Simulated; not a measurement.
# NbI2, r2SCAN: a self-consistent calculation at fixed positions

Program: an electronic-structure code (development build), plane waves with its own PAW datasets. The cell is a known structure type with other elements put in, at an estimated volume. It was generated, and needn't be a real material.

## Input

Lengths are in Å, energies in eV and positions fractional. Keys for the starting density, mixing and convergence are left out.

```yaml
crystal:
  lattice:
    - [4.337849, 0.0, 0.0]
    - [-2.168924, 3.756689, 0.0]
    - [-2.168924, 1.25223, 7.314807]
  atoms:
    - { symbol: Nb, position: [0.0, 0.0, 0.0] }
    - { symbol: I, position: [0.25, 0.75, 0.75] }
    - { symbol: I, position: [0.75, 0.25, 0.25] }
kpoints:
  mp_grid: { grid: [5, 5, 3], shift: [0.5, 0.5, 0.0] }
magnetization:
  spin_polarized: false
scf:
  occupations: { method: fermi_dirac }
  lower_state_search: "off"
hamiltonian:
  pseudopotentials: { kind: paw }
  xc: r2scan
basis:
  ecutwfc: 500
```

## Result

- Free energy: -19619.3747 eV per cell, -6539.7916 eV per atom (its zero depends on the PAW datasets)
- Energy extrapolated to zero smearing: -19619.2995 eV per cell
- Valence electrons: 47
- k-points at the start of the run: 24
- Spin: not polarised

Electrons near each atom are the smooth valence density's integral over a sphere (radii in Å: Nb 1.40, I 1.40). The spheres may overlap, only waves up to 11 Å⁻¹ are summed, and the values aren't ionic charges.

| Atom | Electrons |
|---|---|
| Nb 1 | 10.90 |
| I 2 | 15.05 |
| I 3 | 15.05 |

Long-wave Fourier components of the smooth valence density, as its integral over the cell times exp(-iG·r), in electrons:

| h k l | d, Å | Re | Im |
|---|---|---|---|
| 0 0 1 | 7.315 | 11.4 | 0.00 |
| 0 1 0 | 3.703 | 8.16 | 0.00 |
| 1 0 0 | 3.703 | 8.16 | 0.00 |
| 1 -1 -1 | 3.703 | 8.16 | 0.00 |
| 0 0 2 | 3.657 | -15.4 | 0.00 |
| 0 1 1 | 3.554 | -15.1 | 0.00 |
| 1 0 -1 | 3.554 | -15.1 | 0.00 |
| 1 -1 0 | 3.554 | -15.1 | 0.00 |
| 0 1 -1 | 3.100 | 27.6 | 0.00 |
| 1 0 1 | 3.100 | 27.6 | 0.00 |
| 1 -1 -2 | 3.100 | 27.6 | 0.00 |
| 0 1 2 | 2.854 | 6.32 | 0.00 |
| 1 0 -2 | 2.854 | 6.32 | 0.00 |
| 1 -1 1 | 2.854 | 6.31 | 0.00 |

This state isn't known to be the ground state.
